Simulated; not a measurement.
# Si4Pt4Th2, PBE: a self-consistent calculation at fixed positions

Program: an electronic-structure code (development build), plane waves with its own PAW datasets. The cell is strained, with displaced atoms. It was generated, and needn't be a real material.

## Input

Lengths are in Å, energies in eV and positions fractional. Keys for the starting density, mixing and convergence are left out.

```yaml
crystal:
  lattice:
    - [-2.152807, 2.186767, 4.961033]
    - [4.280856, -0.039926, 0.006596]
    - [2.072954, 6.399552, -4.925852]
  atoms:
    - { symbol: Si, position: [0.089419, 0.432657, 0.314119] }
    - { symbol: Si, position: [0.568343, 0.38024, 0.881099] }
    - { symbol: Si, position: [0.416902, 0.644525, 0.19478] }
    - { symbol: Si, position: [0.98806, 0.628018, 0.702849] }
    - { symbol: Pt, position: [0.062307, 0.252933, 0.601869] }
    - { symbol: Pt, position: [0.572498, 0.335891, 0.115851] }
    - { symbol: Pt, position: [0.382418, 0.791173, 0.864207] }
    - { symbol: Pt, position: [0.912691, 0.786815, 0.340794] }
    - { symbol: Th, position: [0.000599, 0.969212, 0.974595] }
    - { symbol: Th, position: [0.531548, 0.074096, 0.489785] }
kpoints:
  mp_grid: { grid: [4, 5, 3], shift: [0.5, 0.0, 0.0] }
magnetization:
  spin_polarized: false
scf:
  occupations: { method: fermi_dirac }
  lower_state_search: "off"
hamiltonian:
  pseudopotentials: { kind: paw }
  xc: pbe
basis:
  ecutwfc: 420
```

## Result

- Free energy: -79107.6053 eV per cell, -7910.7605 eV per atom (its zero depends on the PAW datasets)
- Energy extrapolated to zero smearing: -79107.5272 eV per cell
- Valence electrons: 112
- k-points at the start of the run: 30
- Spin: not polarised

Electrons near each atom are the smooth valence density's integral over a sphere (radii in Å: Si 1.40, Pt 1.40, Th 1.40). The spheres may overlap, only waves up to 11 Å⁻¹ are summed, and the values aren't ionic charges.

| Atom | Electrons |
|---|---|
| Si 1 | 4.09 |
| Si 2 | 4.95 |
| Si 3 | 4.06 |
| Si 4 | 4.11 |
| Pt 5 | 17.37 |
| Pt 6 | 17.74 |
| Pt 7 | 17.44 |
| Pt 8 | 17.24 |
| Th 9 | 8.61 |
| Th 10 | 8.53 |

Long-wave Fourier components of the smooth valence density, as its integral over the cell times exp(-iG·r), in electrons:

| h k l | d, Å | Re | Im |
|---|---|---|---|
| 0 0 1 | 7.854 | 2.25 | -2.41 |
| 1 0 0 | 5.257 | 2.55 | -1.33 |
| 1 0 -1 | 4.955 | -42.3 | -2.84 |
| 1 0 1 | 3.951 | -5.76 | -1.38 |
| 0 1 0 | 3.934 | 4.83 | 0.45 |
| 0 0 2 | 3.927 | 5.19 | 3.03 |
| 1 -1 -1 | 3.925 | 21.1 | 2.33 |
| 1 -1 0 | 3.789 | 2.92 | -5.47 |
| 0 1 1 | 3.739 | -2.64 | 11.9 |
| 1 0 -2 | 3.588 | -5.35 | -1.13 |
| 0 1 -1 | 3.331 | -5.06 | 1.04 |
| 1 -1 -2 | 3.286 | -1.10 | 7.43 |
| 1 -1 1 | 3.060 | -25.5 | -19.7 |
| 0 1 2 | 3.003 | -31.3 | -0.51 |

This state isn't known to be the ground state.
